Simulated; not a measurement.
# N4Be4Ca2, PBE: a self-consistent calculation at fixed positions

Program: an electronic-structure code (development build), plane waves with its own PAW datasets. The cell is strained, with displaced atoms. It was generated, and needn't be a real material. It carries a charge of +1 e.

## Input

Lengths are in Å, energies in eV and positions fractional. Keys for the starting density, mixing and convergence are left out.

```yaml
crystal:
  lattice:
    - [-2.703774, 2.815131, 3.442246]
    - [2.794835, -2.781653, 3.488796]
    - [2.784541, 2.86242, -3.415183]
  atoms:
    - { symbol: "N", position: [0.33423, 0.821163, 0.167453] }
    - { symbol: "N", position: [0.823259, 0.649023, 0.491386] }
    - { symbol: "N", position: [0.666025, 0.172186, 0.825209] }
    - { symbol: "N", position: [0.173443, 0.320874, 0.497846] }
    - { symbol: Be, position: [0.887332, 0.387331, 0.268922] }
    - { symbol: Be, position: [0.372029, 0.114761, 0.486363] }
    - { symbol: Be, position: [0.114824, 0.620897, 0.748906] }
    - { symbol: Be, position: [0.616518, 0.890402, 0.506571] }
    - { symbol: Ca, position: [0.258254, 0.24952, 0.013145] }
    - { symbol: Ca, position: [0.736851, 0.739333, 0.985019] }
kpoints:
  mp_grid: { grid: [4, 4, 5], shift: [0.0, 0.0, 0.5] }
magnetization:
  spin_polarized: false
scf:
  occupations: { method: gaussian, width: 0.0881 }
  lower_state_search: "off"
hamiltonian:
  pseudopotentials: { kind: paw }
  xc: pbe
total_charge: 1
basis:
  ecutwfc: 420
```

## Result

- Free energy: -5557.5480 eV per cell, -555.7548 eV per atom (its zero depends on the PAW datasets)
- Energy extrapolated to zero smearing: -5557.5338 eV per cell
- Valence electrons: 47
- k-points at the start of the run: 42
- Spin: not polarised

Electrons near each atom are the smooth valence density's integral over a sphere (radii in Å: N 1.02, Be 1.31, Ca 1.40). The spheres may overlap, only waves up to 11 Å⁻¹ are summed, and the values aren't ionic charges.

| Atom | Electrons |
|---|---|
| N 1 | 4.99 |
| N 2 | 4.98 |
| N 3 | 4.95 |
| N 4 | 4.95 |
| Be 5 | 3.65 |
| Be 6 | 3.99 |
| Be 7 | 3.47 |
| Be 8 | 3.85 |
| Ca 9 | 8.44 |
| Ca 10 | 8.44 |

Long-wave Fourier components of the smooth valence density, as the integral over the cell of the density times exp(-iG·r), in electrons:

| h k l | d, Å | Re | Im |
|---|---|---|---|
| 1 0 0 | 4.410 | -1.36 | -0.03 |
| 0 1 0 | 4.401 | -0.95 | -0.34 |
| 0 1 -1 | 4.371 | 0.14 | 0.40 |
| 1 0 -1 | 4.290 | 0.88 | -0.07 |
| 0 0 1 | 4.036 | 7.35 | -0.15 |
| 1 -1 0 | 3.922 | 7.72 | -0.54 |
| 1 1 -1 | 3.465 | 6.14 | 0.01 |
| 1 -1 1 | 2.838 | 4.31 | 0.07 |
| 1 -1 -1 | 2.788 | 3.98 | 0.31 |
| 1 1 0 | 2.662 | -13.8 | -1.13 |
| 0 2 -1 | 2.612 | -13.9 | -0.26 |
| 1 1 -2 | 2.596 | -14.3 | -0.65 |
| 2 0 -1 | 2.581 | -13.2 | -0.20 |
| 1 0 1 | 2.416 | -8.81 | -0.26 |

This state isn't known to be the ground state.
